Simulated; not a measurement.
# H4O4Pb4Br4, PBE: a self-consistent calculation at fixed positions

Program: an electronic-structure code (development build), plane waves with its own PAW datasets. The cell is strained, with displaced atoms. It was generated, and needn't be a real material.

## Input

Lengths are in Å, energies in eV and positions fractional. Keys for the starting density, mixing and convergence are left out.

```yaml
crystal:
  lattice:
    - [7.481222, 0.000386, -0.060931]
    - [0.000213, 4.150392, -0.010253]
    - [-0.082617, -0.025134, 9.990237]
  atoms:
    - { symbol: H, position: [0.295563, 0.254604, 0.385434] }
    - { symbol: H, position: [0.201749, 0.755133, 0.883324] }
    - { symbol: H, position: [0.796449, 0.251037, 0.116312] }
    - { symbol: H, position: [0.696604, 0.744726, 0.613297] }
    - { symbol: O, position: [0.383004, 0.236363, 0.468826] }
    - { symbol: O, position: [0.127212, 0.747994, 0.960566] }
    - { symbol: O, position: [0.873675, 0.248244, 0.04289] }
    - { symbol: O, position: [0.612392, 0.758929, 0.540544] }
    - { symbol: Pb, position: [0.198681, 0.245827, 0.079969] }
    - { symbol: Pb, position: [0.310458, 0.749121, 0.589311] }
    - { symbol: Pb, position: [0.691163, 0.252708, 0.422996] }
    - { symbol: Pb, position: [0.810038, 0.739094, 0.921102] }
    - { symbol: Br, position: [0.05745, 0.742392, 0.321452] }
    - { symbol: Br, position: [0.446672, 0.261654, 0.822379] }
    - { symbol: Br, position: [0.553633, 0.751999, 0.179414] }
    - { symbol: Br, position: [0.944957, 0.249406, 0.679226] }
kpoints:
  mp_grid: { grid: [3, 4, 2], shift: [0.5, 0.0, 0.0] }
magnetization:
  spin_polarized: false
scf:
  occupations: { method: fermi_dirac }
  lower_state_search: "off"
hamiltonian:
  pseudopotentials: { kind: paw }
  xc: pbe
basis:
  ecutwfc: 420
```

## Result

- Free energy: -61098.3727 eV per cell, -3818.6483 eV per atom (its zero depends on the PAW datasets)
- Energy extrapolated to zero smearing: -61098.3727 eV per cell
- Valence electrons: 112
- k-points at the start of the run: 14
- Spin: not polarised

Electrons near each atom are the smooth valence density's integral over a sphere (radii in Å: H 0.66, O 0.95, Pb 1.40, Br 1.40). The spheres may overlap, only waves up to 11 Å⁻¹ are summed, and the values aren't ionic charges.

| Atom | Electrons |
|---|---|
| H 1 | 0.85 |
| H 2 | 1.07 |
| H 3 | 1.12 |
| H 4 | 1.08 |
| O 5 | 5.74 |
| O 6 | 5.82 |
| O 7 | 5.84 |
| O 8 | 5.84 |
| Pb 9 | 11.79 |
| Pb 10 | 11.83 |
| Pb 11 | 11.81 |
| Pb 12 | 11.81 |
| Br 13 | 6.04 |
| Br 14 | 6.06 |
| Br 15 | 6.05 |
| Br 16 | 6.05 |

Long-wave Fourier components of the smooth valence density, as its integral over the cell times exp(-iG·r), in electrons:

| h k l | d, Å | Re | Im |
|---|---|---|---|
| 0 0 1 | 9.989 | 0.22 | 0.97 |
| 1 0 0 | 7.481 | -1.25 | -0.42 |
| 1 0 -1 | 6.035 | 20.9 | -0.03 |
| 1 0 1 | 5.941 | 22.0 | -0.81 |
| 0 0 2 | 4.995 | 29.0 | -1.59 |
| 1 0 -2 | 4.186 | 16.3 | -0.17 |
| 0 1 0 | 4.150 | -0.39 | 0.01 |
| 1 0 2 | 4.123 | -17.5 | 1.89 |
| 0 1 -1 | 3.840 | 8.66 | 0.91 |
| 0 1 1 | 3.826 | -10.4 | -0.14 |
| 2 0 0 | 3.740 | -15.5 | 0.76 |
| 1 1 0 | 3.629 | 0.08 | -0.55 |
| 1 -1 0 | 3.629 | -1.15 | -0.89 |
| 2 0 -1 | 3.522 | 12.0 | 0.63 |

This state isn't known to be the ground state.
